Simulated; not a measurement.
# IGe, PBE: a self-consistent calculation at fixed positions

Program: an electronic-structure code (development build), plane waves with its own PAW datasets. The system is an isolated atom, molecule or cluster in a periodic box.

## Input

Lengths are in Å, energies in eV and positions fractional. Keys for the starting density, mixing and convergence are left out.

```yaml
crystal:
  lattice:
    - [6.026315, 0.0, 0.0]
    - [0.0, 8.538354, 0.0]
    - [0.0, 0.0, 7.827436]
  atoms:
    - { symbol: I, position: [0.279389, 0.360027, 0.616219] }
    - { symbol: Ge, position: [0.166431, 0.12023, 0.404457] }
kpoints:
  mp_grid: { grid: [1, 1, 1], shift: [0.0, 0.0, 0.0] }
magnetization:
  spin_polarized: false
scf:
  occupations: { method: fermi_dirac }
  lower_state_search: "off"
hamiltonian:
  pseudopotentials: { kind: paw }
  xc: pbe
basis:
  ecutwfc: 420
```

## Result

- Free energy: -11805.9059 eV per cell, -5902.9529 eV per atom (its zero depends on the PAW datasets)
- Energy extrapolated to zero smearing: -11805.7965 eV per cell
- Valence electrons: 31
- k-points at the start of the run: 1
- Spin: not polarised

Electrons near each atom are the smooth valence density's integral over a sphere (radii in Å: I 1.40, Ge 1.40). The spheres may overlap, only waves up to 11 Å⁻¹ are summed, and the values aren't ionic charges.

| Atom | Electrons |
|---|---|
| I 1 | 15.04 |
| Ge 2 | 12.38 |

Long-wave Fourier components of the smooth valence density, as its integral over the cell times exp(-iG·r), in electrons:

| h k l | d, Å | Re | Im |
|---|---|---|---|
| 0 1 0 | 8.538 | -0.63 | -21.2 |
| 0 0 1 | 7.827 | -22.3 | 3.15 |
| 1 0 0 | 6.026 | 3.51 | -25.2 |
| 0 1 1 | 5.770 | 2.34 | 4.13 |
| 0 1 -1 | 5.770 | -3.16 | 26.4 |
| 1 1 0 | 4.923 | -11.5 | -0.92 |
| 1 -1 0 | 4.923 | 23.3 | 3.26 |
| 1 0 1 | 4.775 | 0.21 | 13.3 |
| 1 0 -1 | 4.775 | -6.13 | 23.2 |
| 0 2 0 | 4.269 | -1.81 | 1.46 |
| 1 1 1 | 4.168 | -4.42 | -2.36 |
| 1 1 -1 | 4.168 | 20.7 | 5.68 |
| 1 -1 1 | 4.168 | -22.9 | -0.59 |
| 1 -1 -1 | 4.168 | -11.2 | -3.27 |

This state isn't known to be the ground state.
